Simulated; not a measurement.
# FePd3, a composed functional: a self-consistent calculation at fixed positions

Program: an electronic-structure code (development build), plane waves with its own PAW datasets. The cell is a known structure type with other elements put in, then strained and with its atoms displaced. It was generated, and needn't be a real material.

## Input

Lengths are in Å, energies in eV and positions fractional. Keys for the starting density, mixing and convergence are left out.

```yaml
crystal:
  lattice:
    - [3.751899, -0.031424, 0.00978]
    - [-0.031424, 3.882422, -0.066439]
    - [0.00978, -0.066439, 3.913605]
  atoms:
    - { symbol: Fe, position: [0.000269, 0.998991, 0.999095], spin: 4.0 }
    - { symbol: Pd, position: [0.988904, 0.506366, 0.494195], spin: -1.0 }
    - { symbol: Pd, position: [0.489344, 0.993021, 0.511339], spin: 1.0 }
    - { symbol: Pd, position: [0.490019, 0.488758, 0.997881], spin: -1.0 }
kpoints:
  mp_grid: { grid: [5, 5, 5], shift: [0, 0, 0] }
magnetization:
  spin_polarized: true
scf:
  occupations: { method: fermi_dirac, width: 0.0392 }
hamiltonian:
  pseudopotentials: { kind: paw }
  xc: { preset: r2scan0, exx: 0.219 }
basis:
  ecutwfc: 500
```

## Result

- Free energy: -25439.1233 eV per cell, -6359.7808 eV per atom (its zero depends on the PAW datasets)
- Energy extrapolated to zero smearing: -25439.1232 eV per cell
- Valence electrons: 70
- k-points at the start of the run: 63
- Spin: collinear
- Total spin moment of the cell: about 4.6 μB

Electrons near each atom are the smooth valence density's integral over a sphere (radii in Å: Fe 1.40, Pd 1.40). The spheres may overlap, only waves up to 11 Å⁻¹ are summed, and the values aren't ionic charges. The spin moments are the program's own, from other spheres that don't overlap.

| Atom | Electrons | Spin moment, μB |
|---|---|---|
| Fe 1 | 15.19 | 3.88 |
| Pd 2 | 17.53 | 0.33 |
| Pd 3 | 17.54 | 0.33 |
| Pd 4 | 17.53 | 0.35 |

Long-wave Fourier components of the smooth valence density, as the integral over the cell of the density times exp(-iG·r), in electrons:

| h k l | d, Å | Re | Im |
|---|---|---|---|
| 0 0 1 | 3.912 | -1.07 | 0.74 |
| 0 1 0 | 3.880 | -1.07 | 0.26 |
| 1 0 0 | 3.752 | -1.00 | -0.84 |
| 0 1 -1 | 2.803 | -0.20 | -2.75 |
| 1 -1 0 | 2.719 | -0.11 | -1.61 |
| 1 0 1 | 2.714 | -0.08 | -1.96 |
| 0 1 1 | 2.709 | -0.13 | -0.51 |
| 1 0 -1 | 2.701 | -0.24 | 0.51 |
| 1 1 0 | 2.675 | -0.16 | -0.03 |
| 1 -1 1 | 2.262 | 35.5 | 0.88 |
| 1 1 -1 | 2.229 | 34.8 | 2.52 |
| 1 -1 -1 | 2.205 | 34.5 | 1.12 |
| 1 1 1 | 2.188 | 34.1 | 2.21 |
| 0 0 2 | 1.956 | 29.5 | -0.21 |

This state isn't known to be the ground state.
